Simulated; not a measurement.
# MnSnIr, PBE: a self-consistent calculation at fixed positions

Program: an electronic-structure code (development build), plane waves with its own PAW datasets. The cell matches entry 1522487 of the Crystallography Open Database, at 0.992 times its volume per atom.

## Input

Lengths are in Å, energies in eV and positions fractional. Keys for the starting density, mixing and convergence are left out.

```yaml
crystal:
  lattice:
    - [0.0, 3.08262, 3.08262]
    - [3.08262, 0.0, 3.08262]
    - [3.08262, 3.08262, 0.0]
  atoms:
    - { symbol: Mn, position: [0.0, 0.0, 0.0] }
    - { symbol: Sn, position: [0.25, 0.25, 0.25] }
    - { symbol: Ir, position: [0.5, 0.5, 0.5] }
kpoints:
  mp_grid: { grid: [5, 5, 5], shift: [0.0, 0.0, 0.0] }
magnetization:
  spin_polarized: false
scf:
  occupations: { method: fermi_dirac }
  lower_state_search: "off"
hamiltonian:
  pseudopotentials: { kind: paw }
  xc: pbe
basis:
  ecutwfc: 420
```

## Result

- Free energy: -21856.0386 eV per cell, -7285.3462 eV per atom (its zero depends on the PAW datasets)
- Energy extrapolated to zero smearing: -21855.9054 eV per cell
- Valence electrons: 46
- k-points at the start of the run: 10
- Spin: not polarised

Electrons near each atom are the smooth valence density's integral over a sphere (radii in Å: Mn 1.40, Sn 1.40, Ir 1.40). The spheres may overlap, only waves up to 11 Å⁻¹ are summed, and the values aren't ionic charges.

| Atom | Electrons |
|---|---|
| Mn 1 | 14.26 |
| Sn 2 | 12.61 |
| Ir 3 | 15.85 |

Long-wave Fourier components of the smooth valence density, as its integral over the cell times exp(-iG·r), in electrons:

| h k l | d, Å | Re | Im |
|---|---|---|---|
| 1 1 1 | 3.559 | -0.13 | 9.25 |
| 0 1 0 | 3.559 | -0.13 | -9.25 |
| 1 0 0 | 3.559 | -0.13 | -9.25 |
| 0 0 1 | 3.559 | -0.13 | -9.25 |
| 0 1 1 | 3.083 | 12.4 | 0.00 |
| 1 0 1 | 3.083 | 12.4 | 0.00 |
| 1 1 0 | 3.083 | 12.4 | 0.00 |
| 1 1 2 | 2.180 | 20.6 | 0.00 |
| 1 2 1 | 2.180 | 20.6 | 0.00 |
| 1 -1 0 | 2.180 | 20.6 | 0.00 |
| 2 1 1 | 2.180 | 20.6 | 0.00 |
| 0 1 -1 | 2.180 | 20.6 | 0.00 |
| 1 0 -1 | 2.180 | 20.6 | 0.00 |
| 2 2 1 | 1.859 | 2.04 | -4.62 |

This state isn't known to be the ground state.
